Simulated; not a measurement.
# Er2Te6, r2SCAN: a self-consistent calculation at fixed positions

Program: an electronic-structure code (development build), plane waves with its own PAW datasets. The cell matches entry 4110940 of the Crystallography Open Database, at 0.990 times its volume per atom.

## Input

Lengths are in Å, energies in eV and positions fractional. Keys for the starting density, mixing and convergence are left out.

```yaml
crystal:
  lattice:
    - [2.13142727, 12.5951146, 0.0]
    - [2.13142727, -12.5951146, 0.0]
    - [0.0, 0.0, -4.2643495]
  atoms:
    - { symbol: Er, position: [0.3298, 0.6702, 0.25], spin: 3.0 }
    - { symbol: Er, position: [0.6702, 0.3298, 0.75], spin: -3.0 }
    - { symbol: Te, position: [0.20566, 0.79434, 0.25] }
    - { symbol: Te, position: [0.79434, 0.20566, 0.75] }
    - { symbol: Te, position: [0.92803, 0.07197, 0.25] }
    - { symbol: Te, position: [0.07197, 0.92803, 0.75] }
    - { symbol: Te, position: [0.42816, 0.57184, 0.75] }
    - { symbol: Te, position: [0.57184, 0.42816, 0.25] }
kpoints:
  mp_grid: { grid: [4, 4, 4], shift: [0.0, 0.0, 0.5] }
magnetization:
  spin_polarized: true
scf:
  occupations: { method: fermi_dirac, width: 0.0235 }
hamiltonian:
  pseudopotentials: { kind: paw }
  xc: r2scan
basis:
  ecutwfc: 500
```

## Result

- Free energy: -66176.0881 eV per cell, -8272.0110 eV per atom (its zero depends on the PAW datasets)
- Energy extrapolated to zero smearing: -66176.0875 eV per cell
- Valence electrons: 140
- k-points at the start of the run: 14
- Spin: collinear
- Total spin moment of the cell: about 0.0 μB

Electrons near each atom are the smooth valence density's integral over a sphere (radii in Å: Er 1.40, Te 1.40). The spheres may overlap, only waves up to 11 Å⁻¹ are summed, and the values aren't ionic charges. The spin moments are the program's own, from other spheres that don't overlap.

| Atom | Electrons | Spin moment, μB |
|---|---|---|
| Er 1 | 19.75 | 2.90 |
| Er 2 | 19.75 | -2.90 |
| Te 3 | 14.26 | -0.01 |
| Te 4 | 14.26 | 0.01 |
| Te 5 | 14.09 | -0.01 |
| Te 6 | 14.09 | 0.01 |
| Te 7 | 14.09 | -0.02 |
| Te 8 | 14.09 | 0.02 |

Long-wave Fourier components of the smooth valence density, as its integral over the cell times exp(-iG·r), in electrons:

| h k l | d, Å | Re | Im |
|---|---|---|---|
| 1 -1 0 | 12.595 | -11.0 | 0.00 |
| 2 -2 0 | 6.298 | -17.0 | 0.00 |
| 0 1 0 | 4.203 | -9.86 | 0.00 |
| 1 0 0 | 4.203 | -9.86 | 0.00 |
| 3 -3 0 | 4.198 | -6.43 | 0.00 |
| 1 -1 1 | 4.039 | 16.0 | 0.00 |
| 1 -1 -1 | 4.039 | -16.0 | 0.00 |
| 1 -2 0 | 3.801 | 15.9 | 0.00 |
| 2 -1 0 | 3.801 | 15.9 | 0.00 |
| 2 -2 1 | 3.531 | -9.32 | 0.00 |
| 2 -2 -1 | 3.531 | 9.32 | 0.00 |
| 2 -3 0 | 3.254 | 2.00 | 0.00 |
| 3 -2 0 | 3.254 | 2.00 | 0.00 |
| 4 -4 0 | 3.149 | -65.4 | 0.00 |

This state isn't known to be the ground state. An open f shell has many self-consistent states, and a run often ends in a higher one.
